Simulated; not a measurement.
# Zr8S7Ge8, r2SCAN: a self-consistent calculation at fixed positions

Program: an electronic-structure code (development build), plane waves with its own PAW datasets. The cell is a crystal's, with a point defect. It was generated, and needn't be a real material. It carries a charge of -1 e.

## Input

Lengths are in Å, energies in eV and positions fractional. Keys for the starting density, mixing and convergence are left out.

```yaml
crystal:
  lattice:
    - [7.200556, 3.862713, -0.190203]
    - [0.255444, 7.214536, -0.066392]
    - [3.362804, 0.054309, 7.826549]
  atoms:
    - { symbol: Zr, position: [0.356848, 0.080759, 0.274407] }
    - { symbol: Zr, position: [0.354329, 0.572461, 0.269103] }
    - { symbol: Zr, position: [0.867512, 0.312005, 0.272786] }
    - { symbol: Zr, position: [0.876102, 0.828144, 0.263141] }
    - { symbol: Zr, position: [0.390457, 0.311059, 0.707062] }
    - { symbol: Zr, position: [0.400292, 0.814204, 0.715141] }
    - { symbol: Zr, position: [0.904263, 0.051654, 0.716964] }
    - { symbol: Zr, position: [0.887948, 0.553133, 0.71398] }
    - { symbol: S, position: [0.17921, 0.183772, 0.632013] }
    - { symbol: S, position: [0.180068, 0.658474, 0.626421] }
    - { symbol: S, position: [0.692683, 0.405562, 0.621647] }
    - { symbol: S, position: [0.6872, 0.908694, 0.617738] }
    - { symbol: S, position: [0.04837, 0.478176, 0.392251] }
    - { symbol: S, position: [0.066856, 0.947959, 0.357203] }
    - { symbol: S, position: [0.565246, 0.208698, 0.366733] }
    - { symbol: Ge, position: [0.988666, 0.992993, 0.012969] }
    - { symbol: Ge, position: [0.015742, 0.493287, 0.996612] }
    - { symbol: Ge, position: [0.486356, 0.249076, 0.017198] }
    - { symbol: Ge, position: [0.502548, 0.748124, 0.012486] }
    - { symbol: Ge, position: [0.252852, 0.122968, 0.988233] }
    - { symbol: Ge, position: [0.24649, 0.640055, 0.002951] }
    - { symbol: Ge, position: [0.756425, 0.390841, 0.988444] }
    - { symbol: Ge, position: [0.746477, 0.860178, 0.991165] }
kpoints:
  mp_grid: { grid: [3, 3, 3], shift: [0.5, 0.0, 0.0] }
magnetization:
  spin_polarized: false
scf:
  occupations: { method: fermi_dirac }
  lower_state_search: "off"
hamiltonian:
  pseudopotentials: { kind: paw }
  xc: r2scan
total_charge: -1
basis:
  ecutwfc: 500
```

## Result

- Free energy: -74333.9860 eV per cell, -3231.9124 eV per atom (its zero depends on the PAW datasets)
- Energy extrapolated to zero smearing: -74333.8691 eV per cell
- Valence electrons: 251
- k-points at the start of the run: 14
- Spin: not polarised

Electrons near each atom are the smooth valence density's integral over a sphere (radii in Å: Zr 1.40, S 1.32, Ge 1.40). The spheres may overlap, only waves up to 11 Å⁻¹ are summed, and the values aren't ionic charges.

| Atom | Electrons |
|---|---|
| Zr 1 | 10.09 |
| Zr 2 | 10.22 |
| Zr 3 | 10.03 |
| Zr 4 | 10.29 |
| Zr 5 | 10.12 |
| Zr 6 | 10.06 |
| Zr 7 | 10.06 |
| Zr 8 | 10.29 |
| S 9 | 5.66 |
| S 10 | 5.61 |
| S 11 | 5.59 |
| S 12 | 5.58 |
| S 13 | 5.60 |
| S 14 | 5.70 |
| S 15 | 5.61 |
| Ge 16 | 13.49 |
| Ge 17 | 13.45 |
| Ge 18 | 13.37 |
| Ge 19 | 13.53 |
| Ge 20 | 13.44 |
| Ge 21 | 13.51 |
| Ge 22 | 13.40 |
| Ge 23 | 13.44 |

Long-wave Fourier components of the smooth valence density, as the integral over the cell of the density times exp(-iG·r), in electrons:

| h k l | d, Å | Re | Im |
|---|---|---|---|
| 0 0 1 | 7.899 | 63.7 | 1.84 |
| 1 0 0 | 6.548 | 7.22 | -3.95 |
| 1 1 0 | 6.511 | -2.23 | 5.09 |
| 1 0 1 | 6.340 | -5.95 | -2.22 |
| 0 1 0 | 6.125 | 0.47 | -2.44 |
| 1 1 1 | 5.510 | 5.43 | -9.44 |
| 0 1 -1 | 5.354 | 2.20 | 9.41 |
| 1 1 -1 | 4.648 | -8.56 | 0.95 |
| 0 1 1 | 4.450 | -2.26 | 3.21 |
| 1 0 -1 | 4.310 | 0.28 | 1.74 |
| 1 0 2 | 4.135 | -1.18 | 6.66 |
| 2 1 1 | 4.015 | 1.79 | 3.05 |
| 0 0 2 | 3.949 | 30.1 | -11.3 |
| 2 1 0 | 3.858 | 5.73 | -0.21 |

This state isn't known to be the ground state.
